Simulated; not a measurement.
# CuO6TeBa2, PBE: a self-consistent calculation at fixed positions

Program: an electronic-structure code (development build), plane waves with its own PAW datasets. The cell is disordered. It was generated, and needn't be a real material.

## Input

Lengths are in Å, energies in eV and positions fractional. Keys for the starting density, mixing and convergence are left out.

```yaml
crystal:
  lattice:
    - [4.633226, -0.289427, -0.787537]
    - [-0.365998, 6.834214, 0.230751]
    - [-0.090949, -0.174077, 4.707092]
  atoms:
    - { symbol: Cu, position: [0.567526, 0.879056, 0.915874] }
    - { symbol: O, position: [0.98712, 0.491061, 0.082239] }
    - { symbol: O, position: [0.4505, 0.250046, 0.134412] }
    - { symbol: O, position: [0.442722, 0.955414, 0.3783] }
    - { symbol: O, position: [0.664877, 0.58584, 0.979221] }
    - { symbol: Te, position: [0.659042, 0.30019, 0.780145] }
    - { symbol: O, position: [0.234733, 0.363624, 0.821024] }
    - { symbol: O, position: [0.264274, 0.681043, 0.136319] }
    - { symbol: Ba, position: [0.989683, 0.15336, 0.348305] }
    - { symbol: Ba, position: [0.998734, 0.666475, 0.584306] }
kpoints:
  mp_grid: { grid: [4, 3, 4], shift: [0.5, 0.0, 0.5] }
magnetization:
  spin_polarized: true
  magnetic_field: -26.83
scf:
  occupations: { method: cold, width: 0.0138 }
hamiltonian:
  pseudopotentials: { kind: paw }
  xc: pbe
basis:
  ecutwfc: 420
```

## Result

- Free energy: -28896.0667 eV per cell, -2889.6067 eV per atom (its zero depends on the PAW datasets)
- Energy extrapolated to zero smearing: -28896.0667 eV per cell
- Valence electrons: 91
- k-points at the start of the run: 24
- Spin: collinear
- Total spin moment of the cell: about -0.9 μB

Electrons near each atom are the smooth valence density's integral over a sphere (radii in Å: Cu 1.40, O 0.95, Te 1.40, Ba 1.40). The spheres may overlap, only waves up to 11 Å⁻¹ are summed, and the values aren't ionic charges. The spin moments are the program's own, from other spheres that don't overlap.

| Atom | Electrons | Spin moment, μB |
|---|---|---|
| Cu 1 | 18.27 | -0.02 |
| O 2 | 5.55 | 0.01 |
| O 3 | 5.52 | -0.43 |
| O 4 | 5.42 | -0.10 |
| O 5 | 5.53 | 0.00 |
| Te 6 | 14.28 | -0.01 |
| O 7 | 5.56 | -0.24 |
| O 8 | 5.42 | 0.04 |
| Ba 9 | 7.53 | -0.01 |
| Ba 10 | 7.49 | -0.01 |

Long-wave Fourier components of the smooth valence density, as its integral over the cell times exp(-iG·r), in electrons:

| h k l | d, Å | Re | Im |
|---|---|---|---|
| 0 1 0 | 6.797 | -1.94 | -1.37 |
| 0 0 1 | 4.630 | 23.1 | 9.75 |
| 1 0 0 | 4.594 | -17.4 | 8.52 |
| 1 -1 0 | 4.042 | -18.4 | 4.55 |
| 0 1 -1 | 3.871 | -7.78 | 9.53 |
| 0 1 1 | 3.783 | -1.94 | 1.51 |
| 1 0 -1 | 3.613 | -4.27 | 15.9 |
| 1 1 0 | 3.607 | -13.5 | -1.44 |
| 0 2 0 | 3.398 | -8.67 | 13.6 |
| 1 -1 -1 | 3.297 | -2.74 | 10.7 |
| 1 1 -1 | 3.093 | -7.49 | -1.06 |
| 1 0 1 | 2.995 | -27.9 | -2.26 |
| 1 -2 0 | 2.907 | 9.44 | 20.4 |
| 1 -1 1 | 2.843 | -3.12 | 8.68 |

This state isn't known to be the ground state.
